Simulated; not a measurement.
# Mg2Na2Sb, PBE: a self-consistent calculation at fixed positions

Program: an electronic-structure code (development build), plane waves with its own PAW datasets. The cell is a crystal's, with a point defect. It was generated, and needn't be a real material.

## Input

Lengths are in Å, energies in eV and positions fractional. Keys for the starting density, mixing and convergence are left out.

```yaml
crystal:
  lattice:
    - [4.762469, -0.028035, 0.028656]
    - [-0.028035, 4.804355, 0.000515]
    - [0.047052, 0.000846, 7.876931]
  atoms:
    - { symbol: Mg, position: [0.0471, 0.024613, 0.005519] }
    - { symbol: Mg, position: [0.548413, 0.505021, 0.995175] }
    - { symbol: Na, position: [0.451614, 0.991386, 0.660974] }
    - { symbol: Na, position: [0.020026, 0.44844, 0.381347] }
    - { symbol: Sb, position: [0.497371, 0.011144, 0.258716] }
kpoints:
  mp_grid: { grid: [4, 4, 3], shift: [0.5, 0.0, 0.0] }
magnetization:
  spin_polarized: false
scf:
  occupations: { method: fermi_dirac, width: 0.0391 }
  lower_state_search: "off"
hamiltonian:
  pseudopotentials: { kind: paw }
  xc: pbe
basis:
  ecutwfc: 420
```

## Result

- Free energy: -13305.1711 eV per cell, -2661.0342 eV per atom (its zero depends on the PAW datasets)
- Energy extrapolated to zero smearing: -13305.1614 eV per cell
- Valence electrons: 53
- k-points at the start of the run: 24
- Spin: not polarised

Electrons near each atom are the smooth valence density's integral over a sphere (radii in Å: Mg 1.40, Na 1.40, Sb 1.40). The spheres may overlap, only waves up to 11 Å⁻¹ are summed, and the values aren't ionic charges.

| Atom | Electrons |
|---|---|
| Mg 1 | 8.73 |
| Mg 2 | 8.70 |
| Na 3 | 8.21 |
| Na 4 | 8.16 |
| Sb 5 | 13.08 |

Long-wave Fourier components of the smooth valence density, as its integral over the cell times exp(-iG·r), in electrons:

| h k l | d, Å | Re | Im |
|---|---|---|---|
| 0 0 1 | 7.877 | 7.24 | -12.4 |
| 0 1 0 | 4.804 | 12.3 | -3.92 |
| 1 0 0 | 4.762 | -11.6 | -3.41 |
| 0 1 1 | 4.102 | -2.29 | -0.04 |
| 0 1 -1 | 4.101 | 3.24 | 1.19 |
| 1 0 1 | 4.097 | -0.06 | 1.58 |
| 1 0 -1 | 4.054 | -1.86 | 2.25 |
| 0 0 2 | 3.938 | 2.15 | 1.97 |
| 1 -1 0 | 3.402 | -8.26 | -2.60 |
| 1 1 0 | 3.362 | -9.38 | -8.91 |
| 1 -1 1 | 3.133 | 25.0 | 3.46 |
| 1 -1 -1 | 3.114 | 19.7 | -11.7 |
| 1 1 1 | 3.102 | 23.3 | 4.87 |
| 1 1 -1 | 3.083 | 20.2 | -11.3 |

This state isn't known to be the ground state.
